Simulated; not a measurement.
# Co3S2C2, a composed functional: a self-consistent calculation at fixed positions

Program: an electronic-structure code (development build), plane waves with its own PAW datasets. The cell is a known structure type with other elements put in, at an estimated volume. It was generated, and needn't be a real material.

## Input

Lengths are in Å, energies in eV and positions fractional. Keys for the starting density, mixing and convergence are left out.

```yaml
crystal:
  lattice:
    - [2.354755, 4.078551, 0.0]
    - [-2.354755, 4.078551, 0.0]
    - [0.0, -2.719031, 3.846618]
  atoms:
    - { symbol: Co, position: [0.0, 0.0, 0.5] }
    - { symbol: Co, position: [0.5, 0.0, 0.5] }
    - { symbol: Co, position: [0.0, 0.5, 0.5] }
    - { symbol: S, position: [0.283, 0.283, 0.849] }
    - { symbol: S, position: [0.717, 0.717, 0.151] }
    - { symbol: C, position: [0.5, 0.5, 0.5] }
    - { symbol: C, position: [0.0, 0.0, 0.0] }
kpoints:
  mp_grid: { grid: [3, 3, 3], shift: [0, 0, 0] }
magnetization:
  spin_polarized: false
scf:
  occupations: { method: fermi_dirac }
hamiltonian:
  pseudopotentials: { kind: paw }
  xc: { preset: r2scan0, exx: 0.283 }
basis:
  ecutwfc: 500
```

## Result

The hybrid ran on the mesh above. Its free energy and density were then corrected to a 5×5×5 mesh, by adding the change that an r2SCAN run showed between the two meshes.

- Free energy: -17684.9493 eV per cell, -2526.4213 eV per atom (its zero depends on the PAW datasets)
- Valence electrons: 71
- k-points at the start of the run: 6
- Spin: not polarised

Electrons near each atom are the smooth valence density's integral over a sphere (radii in Å: Co 1.39, S 1.32, C 1.06). The spheres may overlap, only waves up to 11 Å⁻¹ are summed, and the values aren't ionic charges.

| Atom | Electrons |
|---|---|
| Co 1 | 18.11 |
| Co 2 | 18.11 |
| Co 3 | 18.11 |
| S 4 | 6.56 |
| S 5 | 6.56 |
| C 6 | 3.26 |
| C 7 | 3.23 |

Long-wave Fourier components of the smooth valence density, as its integral over the cell times exp(-iG·r), in electrons:

| h k l | d, Å | Re | Im |
|---|---|---|---|
| 0 0 1 | 3.847 | -37.9 | 0.00 |
| 1 0 0 | 3.845 | 12.6 | 0.00 |
| 0 1 0 | 3.845 | 12.6 | 0.00 |
| 1 1 -1 | 3.845 | 12.6 | 0.00 |
| 1 0 -1 | 3.330 | -14.0 | 0.00 |
| 1 1 0 | 3.330 | -14.0 | 0.00 |
| 0 1 -1 | 3.330 | -14.0 | 0.00 |
| 1 0 1 | 2.355 | -5.80 | 0.00 |
| 0 1 1 | 2.355 | -5.80 | 0.00 |
| 1 1 -2 | 2.355 | -5.80 | 0.00 |
| 2 1 -1 | 2.355 | -4.88 | 0.00 |
| 1 -1 0 | 2.355 | -4.88 | 0.00 |
| 1 2 -1 | 2.355 | -4.88 | 0.00 |
| 1 0 -2 | 2.009 | 8.23 | 0.00 |

This state isn't known to be the ground state.
